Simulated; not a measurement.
# MnTb5Ga2, a composed functional: a self-consistent calculation at fixed positions

Program: an electronic-structure code (development build), plane waves with its own PAW datasets. The system is an isolated atom, molecule or cluster in a periodic box.

## Input

Lengths are in Å, energies in eV and positions fractional. Keys for the starting density, mixing and convergence are left out.

```yaml
crystal:
  lattice:
    - [13.422377, 0.0, 0.0]
    - [0.0, 13.422377, 0.0]
    - [0.0, 0.0, 13.422377]
  atoms:
    - { symbol: Mn, position: [0.5, 0.5, 0.5] }
    - { symbol: Tb, position: [0.41883215, 0.359413104, 0.655092717] }
    - { symbol: Ga, position: [0.56191585, 0.314293497, 0.5] }
    - { symbol: Tb, position: [0.340708095, 0.607197508, 0.655092717] }
    - { symbol: Ga, position: [0.30821559, 0.460767469, 0.5] }
    - { symbol: Tb, position: [0.67248168, 0.415647863, 0.655092717] }
    - { symbol: Tb, position: [0.41883215, 0.359413104, 0.344907283] }
    - { symbol: Tb, position: [0.67248168, 0.415647863, 0.344907283] }
kpoints:
  mp_grid: { grid: [1, 1, 1], shift: [0.0, 0.0, 0.0] }
magnetization:
  spin_polarized: false
scf:
  occupations: { method: fermi_dirac }
  lower_state_search: "off"
hamiltonian:
  pseudopotentials: { kind: paw }
  xc: { exchange: { b88: 0.44, slater: 0.56 }, correlation: pbe }
basis:
  ecutwfc: 420
```

## Result

- Free energy: -60254.6911 eV per cell, -7531.8364 eV per atom (its zero depends on the PAW datasets)
- Energy extrapolated to zero smearing: -60252.3688 eV per cell
- Valence electrons: 136
- k-points at the start of the run: 1
- Spin: not polarised

Electrons near each atom are the smooth valence density's integral over a sphere (radii in Å: Mn 1.40, Tb 1.40, Ga 1.40). The spheres may overlap, only waves up to 11 Å⁻¹ are summed, and the values aren't ionic charges.

| Atom | Electrons |
|---|---|
| Mn 1 | 14.17 |
| Tb 2 | 16.89 |
| Ga 3 | 12.05 |
| Tb 4 | 16.83 |
| Ga 5 | 11.95 |
| Tb 6 | 16.83 |
| Tb 7 | 16.88 |
| Tb 8 | 16.83 |

Long-wave Fourier components of the smooth valence density, as its integral over the cell times exp(-iG·r), in electrons:

| h k l | d, Å | Re | Im |
|---|---|---|---|
| 0 0 1 | 13.422 | -92.1 | 15.1 |
| 0 1 0 | 13.422 | -102 | -50.3 |
| 1 0 0 | 13.422 | -90.4 | -8.00 |
| 0 1 1 | 9.491 | 60.4 | 22.5 |
| 0 1 -1 | 9.491 | 78.4 | 45.6 |
| 1 0 1 | 9.491 | 75.2 | -0.49 |
| 1 0 -1 | 9.491 | 50.5 | 15.4 |
| 1 1 0 | 9.491 | 78.4 | 43.5 |
| 1 -1 0 | 9.491 | 51.8 | -32.8 |
| 1 1 1 | 7.749 | -58.1 | -19.6 |
| 1 1 -1 | 7.749 | -48.8 | -46.4 |
| 1 -1 1 | 7.749 | -51.9 | 17.8 |
| 1 -1 -1 | 7.749 | -23.5 | 20.2 |
| 0 0 2 | 6.711 | 7.82 | -15.5 |

This state isn't known to be the ground state.
